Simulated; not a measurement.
# Si4Nb4Rh4, LDA with spin-orbit coupling: a self-consistent calculation at fixed positions

Program: an electronic-structure code (development build), plane waves with its own PAW datasets. The cell is a known structure type with other elements put in, at an estimated volume. It was generated, and needn't be a real material.

## Input

Lengths are in Å, energies in eV and positions fractional. Keys for the starting density, mixing and convergence are left out.

```yaml
crystal:
  lattice:
    - [6.444806, 0.0, 0.0]
    - [0.0, 3.793385, 0.0]
    - [0.0, 0.0, 7.388344]
  atoms:
    - { symbol: Si, position: [0.7788, 0.25, 0.6345] }
    - { symbol: Si, position: [0.7212, 0.75, 0.1345] }
    - { symbol: Si, position: [0.2788, 0.25, 0.8655] }
    - { symbol: Si, position: [0.2212, 0.75, 0.3655] }
    - { symbol: Nb, position: [0.0263, 0.25, 0.1728] }
    - { symbol: Nb, position: [0.4737, 0.75, 0.6728] }
    - { symbol: Nb, position: [0.5263, 0.25, 0.3272] }
    - { symbol: Nb, position: [0.9737, 0.75, 0.8272] }
    - { symbol: Rh, position: [0.1473, 0.25, 0.5659] }
    - { symbol: Rh, position: [0.3527, 0.75, 0.0659] }
    - { symbol: Rh, position: [0.6473, 0.25, 0.9341] }
    - { symbol: Rh, position: [0.8527, 0.75, 0.4341] }
kpoints:
  mp_grid: { grid: [3, 5, 3], shift: [0.5, 0.0, 0.5] }
magnetization:
  noncollinear: true
  spin_orbit: true
scf:
  occupations: { method: fermi_dirac }
hamiltonian:
  pseudopotentials: { kind: paw_fr }
  xc: lda
basis:
  ecutwfc: 420
```

## Result

- Free energy: -45340.8757 eV per cell, -3778.4063 eV per atom (its zero depends on the PAW datasets)
- Energy extrapolated to zero smearing: -45340.7996 eV per cell
- Valence electrons: 136
- k-points at the start of the run: 12
- Spin: spinor wavefunctions, with every site's spin moment under 0.01 μB

Electrons near each atom are the smooth valence density's integral over a sphere (radii in Å: Si 1.40, Nb 1.40, Rh 1.40). The spheres may overlap, only waves up to 11 Å⁻¹ are summed, and the values aren't ionic charges.

| Atom | Electrons |
|---|---|
| Si 1 | 4.00 |
| Si 2 | 4.00 |
| Si 3 | 4.00 |
| Si 4 | 4.00 |
| Nb 5 | 11.29 |
| Nb 6 | 11.29 |
| Nb 7 | 11.29 |
| Nb 8 | 11.29 |
| Rh 9 | 16.63 |
| Rh 10 | 16.63 |
| Rh 11 | 16.63 |
| Rh 12 | 16.63 |

Long-wave Fourier components of the smooth valence density, as its integral over the cell times exp(-iG·r), in electrons:

| h k l | d, Å | Re | Im |
|---|---|---|---|
| 1 0 1 | 4.857 | -14.0 | 0.00 |
| 1 0 -1 | 4.857 | -14.0 | 0.00 |
| 0 0 2 | 3.694 | 14.1 | 0.00 |
| 0 1 1 | 3.375 | -3.68 | 0.00 |
| 0 1 -1 | 3.375 | 3.68 | 0.00 |
| 2 0 0 | 3.222 | 10.0 | 0.00 |
| 1 0 2 | 3.205 | -25.5 | 0.00 |
| 1 0 -2 | 3.205 | 25.5 | 0.00 |
| 1 1 1 | 2.990 | 26.3 | 0.00 |
| 1 1 -1 | 2.990 | 26.3 | 0.00 |
| 1 -1 1 | 2.990 | -26.3 | 0.00 |
| 1 -1 -1 | 2.990 | -26.3 | 0.00 |
| 2 0 1 | 2.954 | 7.62 | 0.00 |
| 2 0 -1 | 2.954 | -7.62 | 0.00 |

This state isn't known to be the ground state.
